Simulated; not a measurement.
# P2Co2Nb7, PBEsol: a self-consistent calculation at fixed positions

Program: an electronic-structure code (development build), plane waves with its own PAW datasets. The cell is a crystal's, with a point defect. It was generated, and needn't be a real material.

## Input

Lengths are in Å, energies in eV and positions fractional. Keys for the starting density, mixing and convergence are left out.

```yaml
crystal:
  lattice:
    - [6.179247, 0.0318, -0.028101]
    - [0.0318, 6.182831, -0.001145]
    - [-0.022947, -0.000935, 5.055185]
  atoms:
    - { symbol: P, position: [0.490365, 0.510959, 0.248634] }
    - { symbol: P, position: [0.484675, 0.501736, 0.749025] }
    - { symbol: Co, position: [0.0053, 0.000332, 0.267812] }
    - { symbol: Co, position: [0.013963, 0.985958, 0.746106] }
    - { symbol: Nb, position: [0.148458, 0.669861, 0.00267] }
    - { symbol: Nb, position: [0.834079, 0.33328, 0.977042] }
    - { symbol: Nb, position: [0.655253, 0.841595, 0.01343] }
    - { symbol: Nb, position: [0.164703, 0.357218, 0.51011] }
    - { symbol: Nb, position: [0.311946, 0.840838, 0.502739] }
    - { symbol: Nb, position: [0.856046, 0.660233, 0.512323] }
    - { symbol: Nb, position: [0.649169, 0.165132, 0.487922] }
kpoints:
  mp_grid: { grid: [3, 3, 4], shift: [0.5, 0.0, 0.5] }
magnetization:
  spin_polarized: false
scf:
  occupations: { method: fermi_dirac }
  lower_state_search: "off"
hamiltonian:
  pseudopotentials: { kind: paw }
  xc: pbesol
basis:
  ecutwfc: 420
```

## Result

- Free energy: -43135.6738 eV per cell, -3921.4249 eV per atom (its zero depends on the PAW datasets)
- Energy extrapolated to zero smearing: -43135.4840 eV per cell
- Valence electrons: 135
- k-points at the start of the run: 18
- Spin: not polarised

Electrons near each atom are the smooth valence density's integral over a sphere (radii in Å: P 1.39, Co 1.39, Nb 1.40). The spheres may overlap, only waves up to 11 Å⁻¹ are summed, and the values aren't ionic charges.

| Atom | Electrons |
|---|---|
| P 1 | 4.94 |
| P 2 | 4.97 |
| Co 3 | 17.05 |
| Co 4 | 17.12 |
| Nb 5 | 11.46 |
| Nb 6 | 11.30 |
| Nb 7 | 11.22 |
| Nb 8 | 11.38 |
| Nb 9 | 11.52 |
| Nb 10 | 11.42 |
| Nb 11 | 11.29 |

Long-wave Fourier components of the smooth valence density, as its integral over the cell times exp(-iG·r), in electrons:

| h k l | d, Å | Re | Im |
|---|---|---|---|
| 0 1 0 | 6.183 | 17.6 | 11.4 |
| 1 0 0 | 6.179 | 31.3 | 5.04 |
| 0 0 1 | 5.055 | -12.2 | 1.37 |
| 1 1 0 | 4.393 | 25.0 | 3.19 |
| 1 -1 0 | 4.348 | 8.08 | 2.30 |
| 1 0 -1 | 3.930 | 0.44 | 7.28 |
| 0 1 -1 | 3.914 | -4.62 | 8.78 |
| 0 1 1 | 3.913 | -4.85 | 4.97 |
| 1 0 1 | 3.895 | 2.22 | 11.3 |
| 1 1 -1 | 3.327 | 4.21 | -2.26 |
| 1 -1 -1 | 3.307 | -6.54 | 8.56 |
| 1 1 1 | 3.305 | 5.89 | -2.26 |
| 1 -1 1 | 3.286 | -1.36 | 7.43 |
| 0 2 0 | 3.091 | 8.07 | 9.13 |

This state isn't known to be the ground state.
